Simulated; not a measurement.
# HoGa3, PBEsol: a self-consistent calculation at fixed positions

Program: an electronic-structure code (development build), plane waves with its own PAW datasets. The cell is strained, with displaced atoms. It was generated, and needn't be a real material.

## Input

Lengths are in Å, energies in eV and positions fractional. Keys for the starting density, mixing and convergence are left out.

```yaml
crystal:
  lattice:
    - [4.332126, -0.081036, -0.013555]
    - [-0.081036, 4.417795, -0.025018]
    - [-0.013555, -0.025018, 4.157489]
  atoms:
    - { symbol: Ho, position: [0.995986, 0.918975, 0.004809] }
    - { symbol: Ga, position: [0.006317, 0.465297, 0.512645] }
    - { symbol: Ga, position: [0.476555, 0.995928, 0.528309] }
    - { symbol: Ga, position: [0.498834, 0.521808, 0.982283] }
kpoints:
  mp_grid: { grid: [4, 4, 4], shift: [0.5, 0.0, 0.5] }
magnetization:
  spin_polarized: false
scf:
  occupations: { method: fermi_dirac }
  lower_state_search: "off"
hamiltonian:
  pseudopotentials: { kind: paw }
  xc: pbesol
basis:
  ecutwfc: 420
```

## Result

- Free energy: -22437.1736 eV per cell, -5609.2934 eV per atom (its zero depends on the PAW datasets)
- Energy extrapolated to zero smearing: -22436.8550 eV per cell
- Valence electrons: 60
- k-points at the start of the run: 32
- Spin: not polarised

Electrons near each atom are the smooth valence density's integral over a sphere (radii in Å: Ho 1.40, Ga 1.40). The spheres may overlap, only waves up to 11 Å⁻¹ are summed, and the values aren't ionic charges.

| Atom | Electrons |
|---|---|
| Ho 1 | 19.09 |
| Ga 2 | 11.94 |
| Ga 3 | 11.95 |
| Ga 4 | 11.97 |

Long-wave Fourier components of the smooth valence density, as its integral over the cell times exp(-iG·r), in electrons:

| h k l | d, Å | Re | Im |
|---|---|---|---|
| 0 1 0 | 4.415 | 4.21 | 7.63 |
| 1 0 0 | 4.330 | 6.03 | -1.65 |
| 0 0 1 | 4.157 | 5.89 | 3.38 |
| 1 -1 0 | 3.150 | 3.34 | -3.97 |
| 0 1 -1 | 3.045 | 2.65 | 10.1 |
| 1 1 0 | 3.036 | 2.79 | 2.58 |
| 0 1 1 | 3.009 | 2.94 | 9.17 |
| 1 0 -1 | 3.009 | 4.02 | 4.23 |
| 1 0 1 | 2.989 | 4.55 | -0.32 |
| 1 -1 1 | 2.515 | 34.0 | -6.88 |
| 1 -1 -1 | 2.506 | 34.4 | -3.91 |
| 1 1 -1 | 2.467 | 32.9 | 9.10 |
| 1 1 1 | 2.437 | 33.9 | 6.12 |
| 0 2 0 | 2.208 | 26.8 | 10.4 |

This state isn't known to be the ground state.
